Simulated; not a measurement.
# WF6Cs2Tl, r2SCAN +U: a self-consistent calculation at fixed positions

Program: an electronic-structure code (development build), plane waves with its own PAW datasets. The cell is a known structure type with other elements put in, at an estimated volume. It was generated, and needn't be a real material.

## Input

Lengths are in Å, energies in eV and positions fractional. Keys for the starting density, mixing and convergence are left out.

```yaml
crystal:
  lattice:
    - [0.0, 4.665726, 4.665726]
    - [4.665726, 0.0, 4.665726]
    - [4.665726, 4.665726, 0.0]
  atoms:
    - { symbol: W, position: [0.0, 0.0, 0.0] }
    - { symbol: F, position: [0.79, 0.21, 0.21] }
    - { symbol: F, position: [0.21, 0.79, 0.21] }
    - { symbol: F, position: [0.21, 0.79, 0.79] }
    - { symbol: F, position: [0.79, 0.21, 0.79] }
    - { symbol: F, position: [0.21, 0.21, 0.79] }
    - { symbol: F, position: [0.79, 0.79, 0.21] }
    - { symbol: Cs, position: [0.25, 0.25, 0.25] }
    - { symbol: Cs, position: [0.75, 0.75, 0.75] }
    - { symbol: Tl, position: [0.5, 0.5, 0.5] }
kpoints:
  mp_grid: { grid: [4, 4, 4], shift: [0.0, 0.0, 0.0] }
magnetization:
  spin_polarized: true
scf:
  occupations: { method: fermi_dirac }
hamiltonian:
  pseudopotentials: { kind: paw }
  xc: r2scan
  hubbard:
    projectors: all-electron-ortho-atomic
    sites: [{ species: W, l: d, u_eff: 1.63 }, { species: F, l: p, u_eff: 0.0 }]
    v: [{ species: [W, F], l: [d, p], v: 0.48, r_cut: 2.352 }]
basis:
  ecutwfc: 500
```

## Result

- Free energy: -38093.0847 eV per cell, -3809.3085 eV per atom (its zero depends on the PAW datasets)
- Energy extrapolated to zero smearing: -38093.0837 eV per cell
- Valence electrons: 87
- k-points at the start of the run: 8
- Spin: collinear
- Total spin moment of the cell: about 3.0 μB

Electrons near each atom are the smooth valence density's integral over a sphere (radii in Å: W 1.40, F 0.96, Cs 1.40, Tl 1.40). The spheres may overlap, only waves up to 11 Å⁻¹ are summed, and the values aren't ionic charges. The spin moments are the program's own, from other spheres that don't overlap.

| Atom | Electrons | Spin moment, μB |
|---|---|---|
| W 1 | 13.27 | 1.28 |
| F 2 | 6.78 | 0.05 |
| F 3 | 6.78 | 0.05 |
| F 4 | 6.78 | 0.05 |
| F 5 | 6.78 | 0.05 |
| F 6 | 6.78 | 0.05 |
| F 7 | 6.78 | 0.05 |
| Cs 8 | 6.68 | 0.00 |
| Cs 9 | 6.68 | 0.00 |
| Tl 10 | 11.14 | 0.01 |

Long-wave Fourier components of the smooth valence density, as its integral over the cell times exp(-iG·r), in electrons:

| h k l | d, Å | Re | Im |
|---|---|---|---|
| 0 0 1 | 5.388 | 10.6 | 0.00 |
| 0 1 0 | 5.388 | 10.6 | 0.00 |
| 1 0 0 | 5.388 | 10.6 | 0.00 |
| 1 1 1 | 5.388 | 10.6 | 0.00 |
| 0 1 1 | 4.666 | 23.6 | 0.00 |
| 1 0 1 | 4.666 | 23.6 | 0.00 |
| 1 1 0 | 4.666 | 23.6 | 0.00 |
| 0 1 -1 | 3.299 | 14.0 | 0.00 |
| 1 0 -1 | 3.299 | 14.0 | 0.00 |
| 1 1 2 | 3.299 | 14.0 | 0.00 |
| 1 -1 0 | 3.299 | 14.0 | 0.00 |
| 1 2 1 | 3.299 | 14.0 | 0.00 |
| 2 1 1 | 3.299 | 14.0 | 0.00 |
| 0 1 2 | 2.813 | -1.65 | 0.00 |

This state isn't known to be the ground state.
